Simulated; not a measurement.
# SiNi2, PBE: a self-consistent calculation at fixed positions

Program: an electronic-structure code (development build), plane waves with its own PAW datasets. The cell is a crystal's, with a point defect. It was generated, and needn't be a real material.

## Input

Lengths are in Å, energies in eV and positions fractional. Keys for the starting density, mixing and convergence are left out.

```yaml
crystal:
  lattice:
    - [3.679778, -0.046162, 0.04167]
    - [-0.046162, 3.660815, -0.042752]
    - [0.04167, -0.042752, 3.598027]
  atoms:
    - { symbol: Si, position: [0.932996, 0.991402, 0.949897] }
    - { symbol: Ni, position: [0.135489, 0.491679, 0.475793] }
    - { symbol: Ni, position: [0.557261, 0.933315, 0.513366] }
kpoints:
  mp_grid: { grid: [5, 5, 5], shift: [0.0, 0.0, 0.5] }
magnetization:
  spin_polarized: false
scf:
  occupations: { method: fermi_dirac, width: 0.0203 }
  lower_state_search: "off"
hamiltonian:
  pseudopotentials: { kind: paw }
  xc: pbe
basis:
  ecutwfc: 420
```

## Result

- Free energy: -12314.2721 eV per cell, -4104.7574 eV per atom (its zero depends on the PAW datasets)
- Energy extrapolated to zero smearing: -12314.2706 eV per cell
- Valence electrons: 40
- k-points at the start of the run: 63
- Spin: not polarised

Electrons near each atom are the smooth valence density's integral over a sphere (radii in Å: Si 1.40, Ni 1.38). The spheres may overlap, only waves up to 11 Å⁻¹ are summed, and the values aren't ionic charges.

| Atom | Electrons |
|---|---|
| Si 1 | 3.30 |
| Ni 2 | 17.47 |
| Ni 3 | 17.76 |

Long-wave Fourier components of the smooth valence density, as its integral over the cell times exp(-iG·r), in electrons:

| h k l | d, Å | Re | Im |
|---|---|---|---|
| 1 0 0 | 3.678 | -2.64 | -5.16 |
| 0 1 0 | 3.659 | 0.33 | 5.32 |
| 0 0 1 | 3.597 | -27.6 | -0.43 |
| 1 -1 0 | 2.627 | -16.2 | 19.1 |
| 1 0 1 | 2.601 | 2.08 | 3.06 |
| 0 1 -1 | 2.595 | 2.03 | -7.51 |
| 1 1 0 | 2.563 | -20.7 | 8.53 |
| 1 0 -1 | 2.543 | 5.73 | 7.14 |
| 0 1 1 | 2.536 | 0.85 | -1.37 |
| 1 -1 1 | 2.155 | 15.4 | -15.9 |
| 1 -1 -1 | 2.089 | 13.8 | -16.4 |
| 1 1 -1 | 2.088 | 17.1 | -7.24 |
| 1 1 1 | 2.087 | 19.5 | -6.77 |
| 2 0 0 | 1.839 | 5.96 | -16.1 |

This state isn't known to be the ground state.
